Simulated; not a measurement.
# O2Nd, PBE: a self-consistent calculation at fixed positions

Program: an electronic-structure code (development build), plane waves with its own PAW datasets. The cell is a known structure type with other elements put in, at an estimated volume. It was generated, and needn't be a real material.

## Input

Lengths are in Å, energies in eV and positions fractional. Keys for the starting density, mixing and convergence are left out.

```yaml
crystal:
  lattice:
    - [0.0, 3.815951, 0.0]
    - [3.815951, 0.0, 0.0]
    - [1.907975, 1.907975, -3.191613]
  atoms:
    - { symbol: O, position: [0.399, 0.399, 0.202] }
    - { symbol: O, position: [0.601, 0.601, 0.798] }
    - { symbol: Nd, position: [0.0, 0.0, 0.0] }
kpoints:
  mp_grid: { grid: [6, 6, 6], shift: [0.0, 0.0, 0.5] }
magnetization:
  spin_polarized: false
scf:
  occupations: { method: fermi_dirac }
  lower_state_search: "off"
hamiltonian:
  pseudopotentials: { kind: paw }
  xc: pbe
basis:
  ecutwfc: 420
```

## Result

- Free energy: -8463.3465 eV per cell, -2821.1155 eV per atom (its zero depends on the PAW datasets)
- Energy extrapolated to zero smearing: -8463.0188 eV per cell
- Valence electrons: 26
- k-points at the start of the run: 28
- Spin: not polarised

Electrons near each atom are the smooth valence density's integral over a sphere (radii in Å: O 0.95, Nd 1.40). The spheres may overlap, only waves up to 11 Å⁻¹ are summed, and the values aren't ionic charges.

| Atom | Electrons |
|---|---|
| O 1 | 5.97 |
| O 2 | 5.97 |
| Nd 3 | 11.54 |

Long-wave Fourier components of the smooth valence density, as its integral over the cell times exp(-iG·r), in electrons:

| h k l | d, Å | Re | Im |
|---|---|---|---|
| 1 0 0 | 3.275 | -0.02 | 0.00 |
| 0 1 0 | 3.275 | -0.02 | 0.00 |
| 0 1 1 | 3.275 | -0.02 | 0.00 |
| 1 0 1 | 3.275 | -0.02 | 0.00 |
| 0 0 1 | 3.192 | 9.64 | 0.00 |
| 1 1 1 | 2.698 | 13.8 | 0.00 |
| 1 -1 0 | 2.698 | 13.8 | 0.00 |
| 1 1 0 | 2.061 | 5.20 | 0.00 |
| 1 -1 -1 | 2.061 | 5.20 | 0.00 |
| 1 1 2 | 2.061 | 5.20 | 0.00 |
| 1 -1 1 | 2.061 | 5.20 | 0.00 |
| 0 2 1 | 1.908 | 8.28 | 0.00 |
| 2 0 1 | 1.908 | 8.28 | 0.00 |
| 1 0 -1 | 1.858 | 4.84 | 0.00 |

This state isn't known to be the ground state.
